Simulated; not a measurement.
# Ca3Ba, HSE06 with spin-orbit coupling: a self-consistent calculation at fixed positions

Program: an electronic-structure code (development build), plane waves with its own PAW datasets. The cell is a known structure type with other elements put in, then strained and with its atoms displaced. It was generated, and needn't be a real material.

## Input

Lengths are in Å, energies in eV and positions fractional. Keys for the starting density, mixing and convergence are left out.

```yaml
crystal:
  lattice:
    - [4.656978, 0.015201, -0.039023]
    - [0.015201, 4.690079, -0.05862]
    - [-0.039023, -0.05862, 4.650012]
  atoms:
    - { symbol: Ca, position: [0.974827, 0.50432, 0.51559] }
    - { symbol: Ca, position: [0.494104, 0.009091, 0.522316] }
    - { symbol: Ca, position: [0.475543, 0.52734, 0.007924] }
    - { symbol: Ba, position: [0.018719, 0.982522, 0.014935] }
kpoints:
  mp_grid: { grid: [2, 2, 2], shift: [0, 0, 0] }
magnetization:
  noncollinear: true
  spin_orbit: true
scf:
  occupations: { method: fermi_dirac }
hamiltonian:
  pseudopotentials: { kind: paw_fr }
  xc: hse06
basis:
  ecutwfc: 420
```

## Result

The hybrid ran on the mesh above. Its free energy and density were then corrected to a 4×4×4 mesh, by adding the change that a PBE run showed between the two meshes.

- Free energy: -11400.4248 eV per cell, -2850.1062 eV per atom (its zero depends on the PAW datasets)
- Valence electrons: 40
- k-points at the start of the run: 8
- Spin: spinor wavefunctions, with every site's spin moment under 0.01 μB

Electrons near each atom are the smooth valence density's integral over a sphere (radii in Å: Ca 1.40, Ba 1.40). The spheres may overlap, only waves up to 11 Å⁻¹ are summed, and the values aren't ionic charges.

| Atom | Electrons |
|---|---|
| Ca 1 | 8.68 |
| Ca 2 | 8.68 |
| Ca 3 | 8.70 |
| Ba 4 | 7.67 |

Long-wave Fourier components of the smooth valence density, as its integral over the cell times exp(-iG·r), in electrons:

| h k l | d, Å | Re | Im |
|---|---|---|---|
| 0 1 0 | 4.689 | -1.29 | 1.74 |
| 1 0 0 | 4.656 | -1.42 | -0.97 |
| 0 0 1 | 4.648 | -1.28 | 0.83 |
| 0 1 -1 | 3.343 | -2.03 | 1.45 |
| 1 0 -1 | 3.317 | -1.80 | -1.74 |
| 1 1 0 | 3.314 | -1.96 | -0.80 |
| 1 -1 0 | 3.294 | -2.34 | -0.60 |
| 1 0 1 | 3.263 | -2.14 | -2.34 |
| 0 1 1 | 3.261 | -1.85 | 1.75 |
| 1 1 -1 | 2.737 | 17.8 | 2.15 |
| 1 -1 1 | 2.695 | 17.4 | 0.68 |
| 1 -1 -1 | 2.680 | 16.9 | 3.99 |
| 1 1 1 | 2.662 | 17.4 | -1.25 |
| 0 2 0 | 2.344 | 14.9 | -1.84 |

This state isn't known to be the ground state.
